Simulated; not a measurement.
# Li, r2SCAN: a self-consistent calculation at fixed positions

Program: an electronic-structure code (development build), plane waves with its own PAW datasets. The system is an isolated atom, molecule or cluster in a periodic box.

## Input

Lengths are in Å, energies in eV and positions fractional. Keys for the starting density, mixing and convergence are left out.

```yaml
crystal:
  lattice:
    - [10.573331, 0.0, 0.0]
    - [0.0, 11.943625, 0.0]
    - [0.0, 0.0, 10.498924]
  atoms:
    - { symbol: Li, position: [0.757318, 0.819118, 0.618469] }
kpoints:
  mp_grid: { grid: [1, 1, 1], shift: [0.0, 0.0, 0.0] }
magnetization:
  spin_polarized: false
scf:
  occupations: { method: fermi_dirac }
  lower_state_search: "off"
hamiltonian:
  pseudopotentials: { kind: paw }
  xc: r2scan
basis:
  ecutwfc: 500
```

## Result

- Free energy: -203.3204 eV per cell, -203.3204 eV per atom (its zero depends on the PAW datasets)
- Energy extrapolated to zero smearing: -203.2511 eV per cell
- Valence electrons: 3
- k-points at the start of the run: 1
- Spin: not polarised

Electrons near each atom are the smooth valence density's integral over a sphere (radii in Å: Li 1.40). The spheres may overlap, only waves up to 11 Å⁻¹ are summed, and the values aren't ionic charges.

| Atom | Electrons |
|---|---|
| Li 1 | 2.18 |

Long-wave Fourier components of the smooth valence density, as its integral over the cell times exp(-iG·r), in electrons:

| h k l | d, Å | Re | Im |
|---|---|---|---|
| 0 1 0 | 11.944 | 1.16 | 2.51 |
| 1 0 0 | 10.573 | 0.12 | 2.70 |
| 0 0 1 | 10.499 | -1.99 | 1.83 |
| 1 1 0 | 7.917 | -2.25 | 1.17 |
| 1 -1 0 | 7.917 | 2.35 | 0.96 |
| 0 1 1 | 7.885 | -2.34 | -0.97 |
| 0 1 -1 | 7.885 | 0.77 | -2.41 |
| 1 0 1 | 7.450 | -1.77 | -1.75 |
| 1 0 -1 | 7.450 | 1.60 | -1.90 |
| 1 1 1 | 6.321 | 0.80 | -2.22 |
| 1 1 -1 | 6.321 | 2.28 | 0.62 |
| 1 -1 1 | 6.321 | -2.21 | 0.82 |
| 1 -1 -1 | 6.321 | -1.00 | -2.14 |
| 0 2 0 | 5.972 | -1.50 | 1.77 |

This state isn't known to be the ground state.
